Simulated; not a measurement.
# In2, a composed functional: a self-consistent calculation at fixed positions

Program: an electronic-structure code (development build), plane waves with its own PAW datasets. The cell is strained, with displaced atoms. It was generated, and needn't be a real material.

## Input

Lengths are in Å, energies in eV and positions fractional. Keys for the starting density, mixing and convergence are left out.

```yaml
crystal:
  lattice:
    - [-4.661233, -0.024909, 5.00905]
    - [2.295876, -2.32103, 2.483812]
    - [2.310658, 2.325686, 2.474401]
  atoms:
    - { symbol: In, position: [0.992308, 0.999784, 0.993257] }
    - { symbol: In, position: [0.506599, 0.494339, 0.488428] }
kpoints:
  mp_grid: { grid: [2, 3, 3], shift: [0, 0, 0] }
magnetization:
  spin_polarized: false
scf:
  occupations: { method: fermi_dirac }
hamiltonian:
  pseudopotentials: { kind: paw }
  xc: { exchange: pbesol, correlation: pbesol, exx: { coeff: 0.183 } }
basis:
  ecutwfc: 420
```

## Result

The hybrid ran on the mesh above. Its free energy and density were then corrected to a 3×5×5 mesh, by adding the change that a PBEsol run showed between the two meshes.

- Free energy: -11083.3750 eV per cell, -5541.6875 eV per atom (its zero depends on the PAW datasets)
- Valence electrons: 26
- k-points at the start of the run: 10
- Spin: not polarised

Electrons near each atom are the smooth valence density's integral over a sphere (radii in Å: In 1.40). The spheres may overlap, only waves up to 11 Å⁻¹ are summed, and the values aren't ionic charges.

| Atom | Electrons |
|---|---|
| In 1 | 11.18 |
| In 2 | 11.18 |

Long-wave Fourier components of the smooth valence density, as its integral over the cell times exp(-iG·r), in electrons:

| h k l | d, Å | Re | Im |
|---|---|---|---|
| 1 0 0 | 6.824 | 0.00 | 1.03 |
| 0 0 1 | 3.831 | 0.02 | -0.27 |
| 0 1 0 | 3.824 | 0.01 | -0.31 |
| 2 0 0 | 3.412 | 16.5 | 0.11 |
| 1 1 0 | 3.405 | 16.5 | 0.36 |
| 1 0 1 | 3.392 | 16.4 | 1.00 |
| 0 1 1 | 3.375 | 16.4 | 1.25 |
| 1 0 -1 | 3.292 | 16.1 | -0.87 |
| 1 -1 0 | 3.271 | 16.2 | -0.24 |
| 1 1 1 | 3.116 | -0.02 | 0.19 |
| 1 -1 -1 | 2.942 | 0.08 | 1.14 |
| 2 1 0 | 2.608 | -0.02 | 0.96 |
| 2 0 1 | 2.594 | -0.06 | 0.97 |
| 2 0 -1 | 2.505 | 0.07 | 1.32 |

This state isn't known to be the ground state.
